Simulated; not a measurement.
# In4B8, r2SCAN: a self-consistent calculation at fixed positions

Program: an electronic-structure code (development build), plane waves with its own PAW datasets. The cell is a known structure type with other elements put in, at an estimated volume. It was generated, and needn't be a real material.

## Input

Lengths are in Å, energies in eV and positions fractional. Keys for the starting density, mixing and convergence are left out.

```yaml
crystal:
  lattice:
    - [5.623722, 0.0, 0.0]
    - [0.0, 5.623722, 0.0]
    - [0.0, 0.0, 5.623722]
  atoms:
    - { symbol: In, position: [0.25, 0.25, 0.25] }
    - { symbol: In, position: [0.75, 0.75, 0.25] }
    - { symbol: In, position: [0.25, 0.75, 0.75] }
    - { symbol: In, position: [0.75, 0.25, 0.75] }
    - { symbol: B, position: [0.9, 0.9, 0.9] }
    - { symbol: B, position: [0.1, 0.1, 0.9] }
    - { symbol: B, position: [0.9, 0.1, 0.1] }
    - { symbol: B, position: [0.1, 0.9, 0.1] }
    - { symbol: B, position: [0.6, 0.6, 0.6] }
    - { symbol: B, position: [0.4, 0.4, 0.6] }
    - { symbol: B, position: [0.6, 0.4, 0.4] }
    - { symbol: B, position: [0.4, 0.6, 0.4] }
kpoints:
  mp_grid: { grid: [3, 3, 3], shift: [0.0, 0.0, 0.0] }
magnetization:
  spin_polarized: false
scf:
  occupations: { method: fermi_dirac }
  lower_state_search: "off"
hamiltonian:
  pseudopotentials: { kind: paw }
  xc: r2scan
basis:
  ecutwfc: 500
```

## Result

- Free energy: -23679.7436 eV per cell, -1973.3120 eV per atom (its zero depends on the PAW datasets)
- Energy extrapolated to zero smearing: -23679.6891 eV per cell
- Valence electrons: 76
- k-points at the start of the run: 4
- Spin: not polarised

Electrons near each atom are the smooth valence density's integral over a sphere (radii in Å: In 1.40, B 1.15). The spheres may overlap, only waves up to 11 Å⁻¹ are summed, and the values aren't ionic charges.

| Atom | Electrons |
|---|---|
| In 1 | 11.67 |
| In 2 | 11.67 |
| In 3 | 11.67 |
| In 4 | 11.67 |
| B 5 | 3.66 |
| B 6 | 3.66 |
| B 7 | 3.66 |
| B 8 | 3.66 |
| B 9 | 3.66 |
| B 10 | 3.66 |
| B 11 | 3.66 |
| B 12 | 3.66 |

Long-wave Fourier components of the smooth valence density, as its integral over the cell times exp(-iG·r), in electrons:

| h k l | d, Å | Re | Im |
|---|---|---|---|
| 0 1 1 | 3.977 | 10.3 | 0.00 |
| 0 1 -1 | 3.977 | 10.3 | 0.00 |
| 1 0 1 | 3.977 | 10.3 | 0.00 |
| 1 0 -1 | 3.977 | 10.3 | 0.00 |
| 1 1 0 | 3.977 | 10.3 | 0.00 |
| 1 -1 0 | 3.977 | 10.3 | 0.00 |
| 1 1 1 | 3.247 | 0.00 | 29.3 |
| 1 1 -1 | 3.247 | 0.00 | -29.3 |
| 1 -1 1 | 3.247 | 0.00 | -29.3 |
| 1 -1 -1 | 3.247 | 0.00 | 29.3 |
| 0 0 2 | 2.812 | -25.2 | 0.00 |
| 0 2 0 | 2.812 | -25.2 | 0.00 |
| 2 0 0 | 2.812 | -25.2 | 0.00 |
| 1 2 1 | 2.296 | 1.20 | 0.00 |

This state isn't known to be the ground state.
